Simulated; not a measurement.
# Rh4La2, r2SCAN: a self-consistent calculation at fixed positions

Program: an electronic-structure code (development build), plane waves with its own PAW datasets. The cell is a known structure type with other elements put in, at an estimated volume. It was generated, and needn't be a real material.

## Input

Lengths are in Å, energies in eV and positions fractional. Keys for the starting density, mixing and convergence are left out.

```yaml
crystal:
  lattice:
    - [0.0, 3.894416, 3.894416]
    - [3.894416, 0.0, 3.894416]
    - [3.894416, 3.894416, 0.0]
  atoms:
    - { symbol: Rh, position: [0.625, 0.625, 0.625] }
    - { symbol: Rh, position: [0.125, 0.625, 0.625] }
    - { symbol: Rh, position: [0.625, 0.625, 0.125] }
    - { symbol: Rh, position: [0.625, 0.125, 0.625] }
    - { symbol: La, position: [0.0, 0.0, 0.0] }
    - { symbol: La, position: [0.25, 0.25, 0.25] }
kpoints:
  mp_grid: { grid: [4, 4, 4], shift: [0.0, 0.0, 0.0] }
magnetization:
  spin_polarized: false
scf:
  occupations: { method: fermi_dirac }
  lower_state_search: "off"
hamiltonian:
  pseudopotentials: { kind: paw }
  xc: r2scan
basis:
  ecutwfc: 500
```

## Result

- Free energy: -38194.6512 eV per cell, -6365.7752 eV per atom (its zero depends on the PAW datasets)
- Energy extrapolated to zero smearing: -38194.5790 eV per cell
- Valence electrons: 90
- k-points at the start of the run: 8
- Spin: not polarised

Electrons near each atom are the smooth valence density's integral over a sphere (radii in Å: Rh 1.40, La 1.40). The spheres may overlap, only waves up to 11 Å⁻¹ are summed, and the values aren't ionic charges.

| Atom | Electrons |
|---|---|
| Rh 1 | 16.28 |
| Rh 2 | 16.28 |
| Rh 3 | 16.28 |
| Rh 4 | 16.28 |
| La 5 | 8.29 |
| La 6 | 8.29 |

Long-wave Fourier components of the smooth valence density, as its integral over the cell times exp(-iG·r), in electrons:

| h k l | d, Å | Re | Im |
|---|---|---|---|
| 0 0 1 | 4.497 | -12.8 | 12.8 |
| 0 1 0 | 4.497 | -12.8 | 12.8 |
| 1 0 0 | 4.497 | -12.8 | 12.8 |
| 1 1 1 | 4.497 | -12.8 | -12.8 |
| 1 2 1 | 2.754 | 6.64 | 0.00 |
| 2 1 1 | 2.754 | 6.64 | 0.00 |
| 0 1 -1 | 2.754 | 6.64 | 0.00 |
| 1 0 -1 | 2.754 | 6.64 | 0.00 |
| 1 1 2 | 2.754 | 6.64 | 0.00 |
| 1 -1 0 | 2.754 | 6.64 | 0.00 |
| 0 1 2 | 2.348 | 14.2 | 14.2 |
| 0 2 1 | 2.348 | 14.2 | 14.2 |
| 1 0 2 | 2.348 | 14.2 | 14.2 |
| 1 1 -1 | 2.348 | 14.2 | -14.2 |

This state isn't known to be the ground state.
